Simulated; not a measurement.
# Mg4In4, a composed functional: a self-consistent calculation at fixed positions

Program: an electronic-structure code (development build), plane waves with its own PAW datasets. The cell is strained, with displaced atoms. It was generated, and needn't be a real material.

## Input

Lengths are in Å, energies in eV and positions fractional. Keys for the starting density, mixing and convergence are left out.

```yaml
crystal:
  lattice:
    - [4.479773, -0.010452, 0.055932]
    - [-0.010452, 4.528406, -0.008494]
    - [0.107272, -0.01629, 8.65237]
  atoms:
    - { symbol: Mg, position: [0.997914, 0.505009, 0.208532] }
    - { symbol: Mg, position: [0.974845, 0.535481, 0.753773] }
    - { symbol: Mg, position: [0.524959, 0.042439, 0.26274] }
    - { symbol: Mg, position: [0.48154, 0.054584, 0.747491] }
    - { symbol: In, position: [0.001158, 0.954031, 0.014307] }
    - { symbol: In, position: [0.02165, 0.987567, 0.506876] }
    - { symbol: In, position: [0.583781, 0.515638, 0.030289] }
    - { symbol: In, position: [0.513101, 0.522554, 0.534118] }
kpoints:
  mp_grid: { grid: [3, 2, 1], shift: [0, 0, 0] }
magnetization:
  spin_polarized: false
scf:
  occupations: { method: fermi_dirac }
hamiltonian:
  pseudopotentials: { kind: paw }
  xc:
    exchange: pbe
    correlation: pbe
    exx: { coeff: 0.345, omega: 0.166 }
basis:
  ecutwfc: 420
```

## Result

The hybrid ran on the mesh above. Its free energy and density were then corrected to a 4×4×2 mesh, by adding the change that a PBE run showed between the two meshes.

- Free energy: -30108.8276 eV per cell, -3763.6034 eV per atom (its zero depends on the PAW datasets)
- Valence electrons: 92
- k-points at the start of the run: 4
- Spin: not polarised

Electrons near each atom are the smooth valence density's integral over a sphere (radii in Å: Mg 1.40, In 1.40). The spheres may overlap, only waves up to 11 Å⁻¹ are summed, and the values aren't ionic charges.

| Atom | Electrons |
|---|---|
| Mg 1 | 9.09 |
| Mg 2 | 8.94 |
| Mg 3 | 8.88 |
| Mg 4 | 8.91 |
| In 5 | 11.61 |
| In 6 | 11.48 |
| In 7 | 11.65 |
| In 8 | 11.52 |

Long-wave Fourier components of the smooth valence density, as the integral over the cell of the density times exp(-iG·r), in electrons:

| h k l | d, Å | Re | Im |
|---|---|---|---|
| 0 0 1 | 8.650 | 1.79 | 0.07 |
| 0 1 0 | 4.528 | -0.89 | 3.09 |
| 1 0 0 | 4.479 | 1.34 | 6.14 |
| 0 0 2 | 4.325 | 5.86 | -13.0 |
| 1 0 1 | 4.018 | 6.05 | 4.26 |
| 0 1 -1 | 4.018 | -2.61 | 2.71 |
| 0 1 1 | 4.006 | -4.30 | 1.01 |
| 1 0 -1 | 3.938 | 2.43 | 5.79 |
| 1 -1 0 | 3.192 | 3.02 | -14.0 |
| 1 1 0 | 3.177 | 1.72 | 0.52 |
| 1 0 2 | 3.151 | 4.38 | 1.17 |
| 0 1 -2 | 3.134 | -0.95 | -1.29 |
| 0 1 2 | 3.122 | 1.96 | 15.3 |
| 1 0 -2 | 3.073 | 1.44 | 2.08 |

This state isn't known to be the ground state.
